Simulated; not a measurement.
# NiMn3N, a composed functional: a self-consistent calculation at fixed positions

Program: an electronic-structure code (development build), plane waves with its own PAW datasets. The cell is a known structure type with other elements put in, then strained and with its atoms displaced. It was generated, and needn't be a real material.

## Input

Lengths are in Å, energies in eV and positions fractional. Keys for the starting density, mixing and convergence are left out.

```yaml
crystal:
  lattice:
    - [3.839753, 0.082283, -0.004199]
    - [0.082283, 3.908808, 0.045891]
    - [-0.004199, 0.045891, 3.892291]
  atoms:
    - { symbol: Ni, position: [0.007872, 0.989124, 0.985642], spin: 2.0 }
    - { symbol: Mn, position: [0.984038, 0.510049, 0.489629], spin: 4.5 }
    - { symbol: Mn, position: [0.501952, 0.992175, 0.503888], spin: 4.5 }
    - { symbol: Mn, position: [0.506172, 0.495022, 0.007813], spin: 4.5 }
    - { symbol: "N", position: [0.502998, 0.494812, 0.51099] }
kpoints:
  mp_grid: { grid: [3, 3, 3], shift: [0, 0, 0] }
magnetization:
  spin_polarized: true
scf:
  occupations: { method: fermi_dirac }
hamiltonian:
  pseudopotentials: { kind: paw }
  xc: { exchange: pbesol, correlation: pbesol, exx: { coeff: 0.08 } }
basis:
  ecutwfc: 420
```

## Result

The hybrid ran on the mesh above. Its free energy and density were then corrected to a 5×5×5 mesh, by adding the change that a PBEsol run showed between the two meshes.

- Free energy: -17800.6729 eV per cell, -3560.1346 eV per atom (its zero depends on the PAW datasets)
- Valence electrons: 68
- k-points at the start of the run: 14
- Spin: collinear
- Total spin moment of the cell: about 3.9 μB

Electrons near each atom are the smooth valence density's integral over a sphere (radii in Å: Ni 1.38, Mn 1.40, N 1.02). The spheres may overlap, only waves up to 11 Å⁻¹ are summed, and the values aren't ionic charges. The spin moments are the program's own, from other spheres that don't overlap.

| Atom | Electrons | Spin moment, μB |
|---|---|---|
| Ni 1 | 17.61 | 0.33 |
| Mn 2 | 14.99 | -2.75 |
| Mn 3 | 14.87 | 3.00 |
| Mn 4 | 14.90 | 2.98 |
| N 5 | 5.26 | -0.02 |

Long-wave Fourier components of the smooth valence density, as the integral over the cell of the density times exp(-iG·r), in electrons:

| h k l | d, Å | Re | Im |
|---|---|---|---|
| 0 1 0 | 3.905 | -0.61 | 1.88 |
| 0 0 1 | 3.892 | -0.62 | 0.57 |
| 1 0 0 | 3.837 | -0.66 | 1.12 |
| 1 1 0 | 2.797 | 6.41 | -0.53 |
| 0 1 1 | 2.790 | 6.22 | 1.91 |
| 1 0 -1 | 2.736 | 6.20 | -1.99 |
| 1 0 1 | 2.728 | 6.47 | -0.87 |
| 0 1 -1 | 2.725 | 6.28 | -2.72 |
| 1 -1 0 | 2.681 | 6.30 | -3.33 |
| 1 1 1 | 2.287 | 34.3 | 1.90 |
| 1 1 -1 | 2.256 | 34.0 | -0.39 |
| 1 -1 -1 | 2.227 | 33.4 | -2.05 |
| 1 -1 1 | 2.189 | 33.0 | 0.16 |
| 0 2 0 | 1.953 | 34.0 | 1.80 |

This state isn't known to be the ground state. The atoms' spin moments are those before the correction to the finer mesh.
